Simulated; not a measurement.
# Si2Pt2Mn2, r2SCAN: a self-consistent calculation at fixed positions

Program: an electronic-structure code (development build), plane waves with its own PAW datasets. The cell is a known structure type with other elements put in, then strained and with its atoms displaced. It was generated, and needn't be a real material.

## Input

Lengths are in Å, energies in eV and positions fractional. Keys for the starting density, mixing and convergence are left out.

```yaml
crystal:
  lattice:
    - [4.342925, 0.014723, 0.016597]
    - [-2.158712, 3.770259, 0.004892]
    - [0.021383, 0.019624, 5.652694]
  atoms:
    - { symbol: Si, position: [0.313952, 0.664096, 0.753349] }
    - { symbol: Si, position: [0.672498, 0.334365, 0.249545] }
    - { symbol: Pt, position: [0.352382, 0.662496, 0.239328] }
    - { symbol: Pt, position: [0.684016, 0.343761, 0.73083] }
    - { symbol: Mn, position: [0.005405, 0.982191, 0.994959] }
    - { symbol: Mn, position: [0.00124, 0.976014, 0.512951] }
kpoints:
  mp_grid: { grid: [5, 5, 3], shift: [0.0, 0.0, 0.5] }
magnetization:
  spin_polarized: false
scf:
  occupations: { method: gaussian, width: 0.2485 }
  lower_state_search: "off"
hamiltonian:
  pseudopotentials: { kind: paw }
  xc: r2scan
basis:
  ecutwfc: 500
```

## Result

- Free energy: -34158.6275 eV per cell, -5693.1046 eV per atom (its zero depends on the PAW datasets)
- Energy extrapolated to zero smearing: -34158.4788 eV per cell
- Valence electrons: 74
- k-points at the start of the run: 38
- Spin: not polarised

Electrons near each atom are the smooth valence density's integral over a sphere (radii in Å: Si 1.40, Pt 1.40, Mn 1.40). The spheres may overlap, only waves up to 11 Å⁻¹ are summed, and the values aren't ionic charges.

| Atom | Electrons |
|---|---|
| Si 1 | 3.41 |
| Si 2 | 3.36 |
| Pt 3 | 17.10 |
| Pt 4 | 17.14 |
| Mn 5 | 14.25 |
| Mn 6 | 14.28 |

Long-wave Fourier components of the smooth valence density, as its integral over the cell times exp(-iG·r), in electrons:

| h k l | d, Å | Re | Im |
|---|---|---|---|
| 0 0 1 | 5.652 | -0.72 | 1.44 |
| 0 1 0 | 3.777 | 7.52 | 3.38 |
| 1 0 0 | 3.776 | 9.00 | 0.94 |
| 1 -1 0 | 3.754 | 9.53 | -2.53 |
| 1 0 1 | 3.155 | -17.2 | 1.43 |
| 0 1 1 | 3.151 | 17.3 | 2.26 |
| 1 -1 1 | 3.132 | 18.7 | 1.25 |
| 0 1 -1 | 3.131 | -16.4 | 0.54 |
| 1 0 -1 | 3.125 | 17.3 | -5.75 |
| 1 -1 -1 | 3.123 | -17.7 | 2.76 |
| 0 0 2 | 2.826 | -1.97 | -4.79 |
| 1 0 2 | 2.274 | 25.5 | -0.56 |
| 0 1 2 | 2.271 | 24.5 | 2.66 |
| 1 -1 2 | 2.261 | 22.8 | -2.78 |

This state isn't known to be the ground state.
